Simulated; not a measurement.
# Ba2Zn2P2F2, r2SCAN: a self-consistent calculation at fixed positions

Program: an electronic-structure code (development build), plane waves with its own PAW datasets. The cell is strained, with displaced atoms. It was generated, and needn't be a real material.

## Input

Lengths are in Å, energies in eV and positions fractional. Keys for the starting density, mixing and convergence are left out.

```yaml
crystal:
  lattice:
    - [4.196194, -0.008248, -0.015838]
    - [-0.008248, 4.052572, -0.002541]
    - [-0.036038, -0.005782, 9.493284]
  atoms:
    - { symbol: Ba, position: [0.253472, 0.287137, 0.320087] }
    - { symbol: Ba, position: [0.758141, 0.706978, 0.661869] }
    - { symbol: Zn, position: [0.269715, 0.740114, 0.977494] }
    - { symbol: Zn, position: [0.716006, 0.263911, 0.996108] }
    - { symbol: P, position: [0.777608, 0.733239, 0.1433] }
    - { symbol: P, position: [0.236469, 0.199477, 0.850652] }
    - { symbol: F, position: [0.276844, 0.728899, 0.499215] }
    - { symbol: F, position: [0.790159, 0.23243, 0.496958] }
kpoints:
  mp_grid: { grid: [4, 5, 2], shift: [0.0, 0.0, 0.5] }
magnetization:
  spin_polarized: false
scf:
  occupations: { method: cold, width: 0.1242 }
  lower_state_search: "off"
hamiltonian:
  pseudopotentials: { kind: paw }
  xc: r2scan
basis:
  ecutwfc: 500
```

## Result

- Free energy: -21728.6738 eV per cell, -2716.0842 eV per atom (its zero depends on the PAW datasets)
- Energy extrapolated to zero smearing: -21728.6738 eV per cell
- Valence electrons: 68
- k-points at the start of the run: 20
- Spin: not polarised

Electrons near each atom are the smooth valence density's integral over a sphere (radii in Å: Ba 1.40, Zn 1.40, P 1.39, F 0.96). The spheres may overlap, only waves up to 11 Å⁻¹ are summed, and the values aren't ionic charges.

| Atom | Electrons |
|---|---|
| Ba 1 | 7.38 |
| Ba 2 | 7.39 |
| Zn 3 | 11.43 |
| Zn 4 | 11.37 |
| P 5 | 4.58 |
| P 6 | 4.71 |
| F 7 | 6.75 |
| F 8 | 6.75 |

Long-wave Fourier components of the smooth valence density, as its integral over the cell times exp(-iG·r), in electrons:

| h k l | d, Å | Re | Im |
|---|---|---|---|
| 0 0 1 | 9.493 | 6.29 | 1.35 |
| 0 0 2 | 4.747 | 24.3 | 2.77 |
| 1 0 0 | 4.196 | -1.80 | -0.29 |
| 0 1 0 | 4.053 | -3.58 | 0.08 |
| 1 0 -1 | 3.849 | -0.27 | -0.26 |
| 1 0 1 | 3.827 | -6.32 | -0.48 |
| 0 1 -1 | 3.729 | 5.28 | -1.08 |
| 0 1 1 | 3.725 | -4.87 | 0.40 |
| 0 0 3 | 3.164 | 8.71 | 4.84 |
| 1 0 -2 | 3.156 | -14.5 | 1.73 |
| 1 0 2 | 3.132 | 9.30 | 0.18 |
| 0 1 -2 | 3.084 | -8.18 | -0.38 |
| 0 1 2 | 3.080 | 7.09 | 1.31 |
| 1 -1 0 | 2.921 | -16.8 | 1.37 |

This state isn't known to be the ground state.
